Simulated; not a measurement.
# Ga2CdS4P4Sc4, r2SCAN: a self-consistent calculation at fixed positions

Program: an electronic-structure code (development build), plane waves with its own PAW datasets. The cell is a stack of two films. It was generated, and needn't be a real material.

## Input

Lengths are in Å, energies in eV and positions fractional. Keys for the starting density, mixing and convergence are left out.

```yaml
crystal:
  lattice:
    - [4.701445, -0.118445, -0.068728]
    - [-1.264077, -5.570907, 0.085914]
    - [-0.185691, -0.148928, 12.167048]
  atoms:
    - { symbol: Ga, position: [0.481317, 0.689606, 0.369106] }
    - { symbol: Ga, position: [0.114932, 0.127238, 0.254731] }
    - { symbol: Cd, position: [0.829322, 0.500745, 0.121846] }
    - { symbol: S, position: [0.019206, 0.394567, 0.331644] }
    - { symbol: S, position: [0.729584, 0.798209, 0.197244] }
    - { symbol: S, position: [0.341716, 0.12286, 0.06935] }
    - { symbol: S, position: [0.339191, 0.98858, 0.410752] }
    - { symbol: P, position: [0.958047, 0.580328, 0.567379] }
    - { symbol: P, position: [0.518052, 0.092135, 0.686869] }
    - { symbol: P, position: [0.044025, 0.615489, 0.814479] }
    - { symbol: P, position: [0.518343, 0.093334, 0.91325] }
    - { symbol: Sc, position: [0.037417, 0.113396, 0.562351] }
    - { symbol: Sc, position: [0.507432, 0.608957, 0.674998] }
    - { symbol: Sc, position: [0.00997, 0.104243, 0.780108] }
    - { symbol: Sc, position: [0.516457, 0.604393, 0.896467] }
kpoints:
  mp_grid: { grid: [4, 3, 2], shift: [0.0, 0.5, 0.5] }
magnetization:
  spin_polarized: false
scf:
  occupations: { method: fermi_dirac }
  lower_state_search: "off"
hamiltonian:
  pseudopotentials: { kind: paw }
  xc: r2scan
basis:
  ecutwfc: 500
```

## Result

- Free energy: -31075.8170 eV per cell, -2071.7211 eV per atom (its zero depends on the PAW datasets)
- Energy extrapolated to zero smearing: -31075.6762 eV per cell
- Valence electrons: 134
- k-points at the start of the run: 12
- Spin: not polarised

Electrons near each atom are the smooth valence density's integral over a sphere (radii in Å: Ga 1.40, Cd 1.40, S 1.32, P 1.39, Sc 1.40). The spheres may overlap, only waves up to 11 Å⁻¹ are summed, and the values aren't ionic charges.

| Atom | Electrons |
|---|---|
| Ga 1 | 12.20 |
| Ga 2 | 12.50 |
| Cd 3 | 18.93 |
| S 4 | 5.61 |
| S 5 | 5.61 |
| S 6 | 5.36 |
| S 7 | 5.61 |
| P 8 | 4.36 |
| P 9 | 4.59 |
| P 10 | 4.54 |
| P 11 | 4.62 |
| Sc 12 | 9.48 |
| Sc 13 | 9.54 |
| Sc 14 | 9.56 |
| Sc 15 | 9.57 |

Long-wave Fourier components of the smooth valence density, as its integral over the cell times exp(-iG·r), in electrons:

| h k l | d, Å | Re | Im |
|---|---|---|---|
| 0 0 1 | 12.160 | 0.06 | -7.96 |
| 0 0 2 | 6.080 | -19.0 | -4.79 |
| 0 1 0 | 5.600 | -7.95 | 1.16 |
| 0 1 1 | 5.135 | -13.0 | 2.05 |
| 0 1 -1 | 5.039 | -11.7 | -7.50 |
| 1 0 0 | 4.610 | 4.02 | 2.17 |
| 1 0 -1 | 4.346 | -3.56 | 22.0 |
| 1 0 1 | 4.277 | 1.31 | 5.78 |
| 0 1 2 | 4.171 | -13.5 | 10.7 |
| 0 1 -2 | 4.069 | 5.68 | -5.61 |
| 0 0 3 | 4.053 | -2.86 | -3.06 |
| 1 -1 0 | 3.961 | 20.7 | 4.87 |
| 1 -1 -1 | 3.809 | 3.54 | -22.6 |
| 1 -1 1 | 3.724 | -14.4 | -13.8 |

This state isn't known to be the ground state.
